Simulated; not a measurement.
# Ge2Co6C2, BLYP: a self-consistent calculation at fixed positions

Program: an electronic-structure code (development build), plane waves with its own PAW datasets. The cell is a known structure type with other elements put in, at an estimated volume. It was generated, and needn't be a real material.

## Input

Lengths are in Å, energies in eV and positions fractional. Keys for the starting density, mixing and convergence are left out.

```yaml
crystal:
  lattice:
    - [0.0, 5.260038, 0.0]
    - [5.260038, 0.0, 0.0]
    - [2.630019, 2.630019, -3.944051]
  atoms:
    - { symbol: Ge, position: [0.75, 0.25, 0.5] }
    - { symbol: Ge, position: [0.25, 0.75, 0.5] }
    - { symbol: Co, position: [0.7, 0.2, 0.0], spin: 3.0 }
    - { symbol: Co, position: [0.2, 0.3, 0.0], spin: -3.0 }
    - { symbol: Co, position: [0.3, 0.8, 0.0], spin: 3.0 }
    - { symbol: Co, position: [0.8, 0.7, 0.0], spin: 3.0 }
    - { symbol: C, position: [0.0, 0.0, 0.0] }
    - { symbol: C, position: [0.5, 0.5, 0.0] }
    - { symbol: Co, position: [0.25, 0.25, 0.5], spin: 3.0 }
    - { symbol: Co, position: [0.75, 0.75, 0.5], spin: 3.0 }
kpoints:
  mp_grid: { grid: [4, 4, 5], shift: [0.0, 0.0, 0.0] }
magnetization:
  spin_polarized: true
scf:
  occupations: { method: cold, width: 0.0242 }
hamiltonian:
  pseudopotentials: { kind: paw }
  xc: blyp
basis:
  ecutwfc: 420
```

## Result

- Free energy: -39918.4047 eV per cell, -3991.8405 eV per atom (its zero depends on the PAW datasets)
- Energy extrapolated to zero smearing: -39918.4048 eV per cell
- Valence electrons: 138
- k-points at the start of the run: 27
- Spin: collinear
- Total spin moment of the cell: about 0.9 μB

Electrons near each atom are the smooth valence density's integral over a sphere (radii in Å: Ge 1.40, Co 1.39, C 1.06). The spheres may overlap, only waves up to 11 Å⁻¹ are summed, and the values aren't ionic charges. The spin moments are the program's own, from other spheres that don't overlap.

| Atom | Electrons | Spin moment, μB |
|---|---|---|
| Ge 1 | 13.21 | 0.00 |
| Ge 2 | 13.21 | 0.00 |
| Co 3 | 17.33 | 0.05 |
| Co 4 | 17.33 | -0.03 |
| Co 5 | 17.33 | 0.05 |
| Co 6 | 17.33 | -0.03 |
| C 7 | 4.19 | 0.00 |
| C 8 | 4.19 | 0.00 |
| Co 9 | 17.23 | 0.43 |
| Co 10 | 17.23 | 0.43 |

Long-wave Fourier components of the smooth valence density, as the integral over the cell of the density times exp(-iG·r), in electrons:

| h k l | d, Å | Re | Im |
|---|---|---|---|
| 0 0 1 | 3.944 | 12.1 | 0.00 |
| 1 1 1 | 3.719 | 6.51 | 0.00 |
| 1 -1 0 | 3.719 | 6.51 | 0.00 |
| 1 1 0 | 2.706 | -6.17 | 0.00 |
| 1 1 2 | 2.706 | -6.17 | 0.00 |
| 1 -1 1 | 2.706 | -6.17 | 0.00 |
| 1 -1 -1 | 2.706 | -6.17 | 0.00 |
| 0 2 1 | 2.630 | 7.35 | 0.00 |
| 2 0 1 | 2.630 | 7.35 | 0.00 |
| 1 2 1 | 2.254 | 23.7 | 0.00 |
| 1 2 2 | 2.254 | 23.7 | 0.00 |
| 1 -2 0 | 2.254 | -23.7 | 0.00 |
| 1 -2 -1 | 2.254 | -23.7 | 0.00 |
| 2 1 1 | 2.254 | -23.7 | 0.00 |

This state isn't known to be the ground state.
